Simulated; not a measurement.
# Au3LiCu2Ag2Se2, a composed functional: a self-consistent calculation at fixed positions

Program: an electronic-structure code (development build), plane waves with its own PAW datasets. The cell is a stack of two films. It was generated, and needn't be a real material.

## Input

Lengths are in Å, energies in eV and positions fractional. Keys for the starting density, mixing and convergence are left out.

```yaml
crystal:
  lattice:
    - [4.207939, -0.006296, 0.015211]
    - [-0.006269, 3.946528, -0.056422]
    - [0.042357, -0.1578, 10.91039]
  atoms:
    - { symbol: Au, position: [0.899186, 0.460315, 0.262359] }
    - { symbol: Au, position: [0.411067, 0.928585, 0.258303] }
    - { symbol: Au, position: [0.411619, 0.424247, 0.080859] }
    - { symbol: Li, position: [0.875205, 0.923529, 0.092079] }
    - { symbol: Cu, position: [0.235064, 0.826503, 0.598605] }
    - { symbol: Cu, position: [0.701325, 0.304516, 0.484179] }
    - { symbol: Ag, position: [0.263501, 0.338273, 0.791436] }
    - { symbol: Ag, position: [0.719989, 0.797599, 0.852146] }
    - { symbol: Se, position: [0.252045, 0.306966, 0.46203] }
    - { symbol: Se, position: [0.720517, 0.795777, 0.608533] }
kpoints:
  mp_grid: { grid: [4, 5, 2], shift: [0.0, 0.5, 0.0] }
magnetization:
  spin_polarized: false
scf:
  occupations: { method: fermi_dirac }
  lower_state_search: "off"
hamiltonian:
  pseudopotentials: { kind: paw }
  xc: { exchange: { rpbe: 0.54, b88: 0.46 }, correlation: pbe }
basis:
  ecutwfc: 420
```

## Result

- Free energy: -79154.9944 eV per cell, -7915.4994 eV per atom (its zero depends on the PAW datasets)
- Energy extrapolated to zero smearing: -79154.9255 eV per cell
- Valence electrons: 168
- k-points at the start of the run: 22
- Spin: not polarised

Electrons near each atom are the smooth valence density's integral over a sphere (radii in Å: Au 1.40, Li 1.40, Cu 1.40, Ag 1.40, Se 1.40). The spheres may overlap, only waves up to 11 Å⁻¹ are summed, and the values aren't ionic charges.

| Atom | Electrons |
|---|---|
| Au 1 | 17.86 |
| Au 2 | 17.86 |
| Au 3 | 17.76 |
| Li 4 | 2.78 |
| Cu 5 | 19.26 |
| Cu 6 | 19.55 |
| Ag 7 | 17.88 |
| Ag 8 | 17.94 |
| Se 9 | 15.85 |
| Se 10 | 15.65 |

Long-wave Fourier components of the smooth valence density, as its integral over the cell times exp(-iG·r), in electrons:

| h k l | d, Å | Re | Im |
|---|---|---|---|
| 0 0 1 | 10.907 | -28.9 | 0.57 |
| 0 0 2 | 5.453 | -3.80 | -7.93 |
| 1 0 0 | 4.208 | -21.7 | -6.38 |
| 0 1 0 | 3.945 | -14.0 | -1.88 |
| 1 0 1 | 3.936 | -5.26 | 1.90 |
| 1 0 -1 | 3.916 | -6.72 | -2.40 |
| 0 1 -1 | 3.745 | 11.5 | -4.15 |
| 0 1 1 | 3.676 | -26.1 | 15.5 |
| 0 0 3 | 3.636 | -32.0 | 19.1 |
| 1 0 2 | 3.344 | -19.1 | 10.7 |
| 1 0 -2 | 3.320 | 4.13 | 0.35 |
| 0 1 -2 | 3.241 | -25.3 | -10.4 |
| 0 1 2 | 3.154 | 15.1 | -20.5 |
| 1 -1 0 | 2.882 | 9.04 | -0.78 |

This state isn't known to be the ground state.
